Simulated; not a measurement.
# CuCrS2, r2SCAN with spin-orbit coupling: a self-consistent calculation at fixed positions

Program: an electronic-structure code (development build), plane waves with its own PAW datasets. The cell matches entry 9012113 of the Crystallography Open Database, at 0.991 times its volume per atom.

## Input

Lengths are in Å, energies in eV and positions fractional. Keys for the starting density, mixing and convergence are left out.

```yaml
crystal:
  lattice:
    - [3.470766, 0.0, 0.0]
    - [-1.735383, 3.005774, 0.0]
    - [0.0, -2.003846, 6.21365]
  atoms:
    - { symbol: Cu, position: [0.1481, 0.2962, 0.4443], spin: 1, spin_axis: [1.0, 0.0, 0.0] }
    - { symbol: Cr, position: [0.0, 0.0, 0.0], spin: 3, spin_axis: [1.0, 0.0, 0.0] }
    - { symbol: S, position: [0.2657, 0.5314, 0.7971] }
    - { symbol: S, position: [0.7425, 0.485, 0.2275] }
kpoints:
  mp_grid: { grid: [6, 6, 3], shift: [0.0, 0.5, 0.5] }
magnetization:
  noncollinear: true
  spin_orbit: true
scf:
  occupations: { method: fermi_dirac }
hamiltonian:
  pseudopotentials: { kind: paw_fr }
  xc: r2scan
basis:
  ecutwfc: 500
```

## Result

- Free energy: -11825.3488 eV per cell, -2956.3372 eV per atom (its zero depends on the PAW datasets)
- Energy extrapolated to zero smearing: -11825.3480 eV per cell
- Valence electrons: 45
- k-points at the start of the run: 63
- Spin: spinor wavefunctions
- Total spin moment of the cell: about (3.0, 0.0, 0.0) μB

Electrons near each atom are the smooth valence density's integral over a sphere (radii in Å: Cu 1.40, Cr 1.40, S 1.32). The spheres may overlap, only waves up to 11 Å⁻¹ are summed, and the values aren't ionic charges. The spin moments are the program's own, under a smooth weight round each atom that overlaps its neighbours', so an atom can show some of a neighbour's spin and they needn't add up to the total.

| Atom | Electrons | Spin moment (x, y, z), μB |
|---|---|---|
| Cu 1 | 18.63 | 0.01, 0.00, 0.00 |
| Cr 2 | 13.42 | 2.68, 0.00, 0.00 |
| S 3 | 5.57 | 0.02, 0.00, 0.00 |
| S 4 | 5.59 | 0.04, 0.00, 0.00 |

Long-wave Fourier components of the smooth valence density, as its integral over the cell times exp(-iG·r), in electrons:

| h k l | d, Å | Re | Im |
|---|---|---|---|
| 0 0 1 | 6.214 | -1.98 | -6.19 |
| 0 0 2 | 3.107 | 15.9 | 10.3 |
| 0 1 -1 | 2.967 | 17.6 | 11.6 |
| 1 0 0 | 2.967 | 17.6 | -11.6 |
| 1 -1 0 | 2.967 | 17.6 | 11.6 |
| 0 1 0 | 2.861 | 0.18 | -13.4 |
| 1 0 -1 | 2.861 | 0.18 | 13.4 |
| 1 -1 1 | 2.861 | 0.18 | -13.4 |
| 0 1 -2 | 2.526 | 0.56 | -6.97 |
| 1 0 1 | 2.526 | 0.56 | 6.97 |
| 1 -1 -1 | 2.526 | 0.56 | -6.97 |
| 0 1 1 | 2.340 | 5.88 | 12.9 |
| 1 0 -2 | 2.340 | 5.88 | -12.9 |
| 1 -1 2 | 2.340 | 5.88 | 12.9 |

This state isn't known to be the ground state.
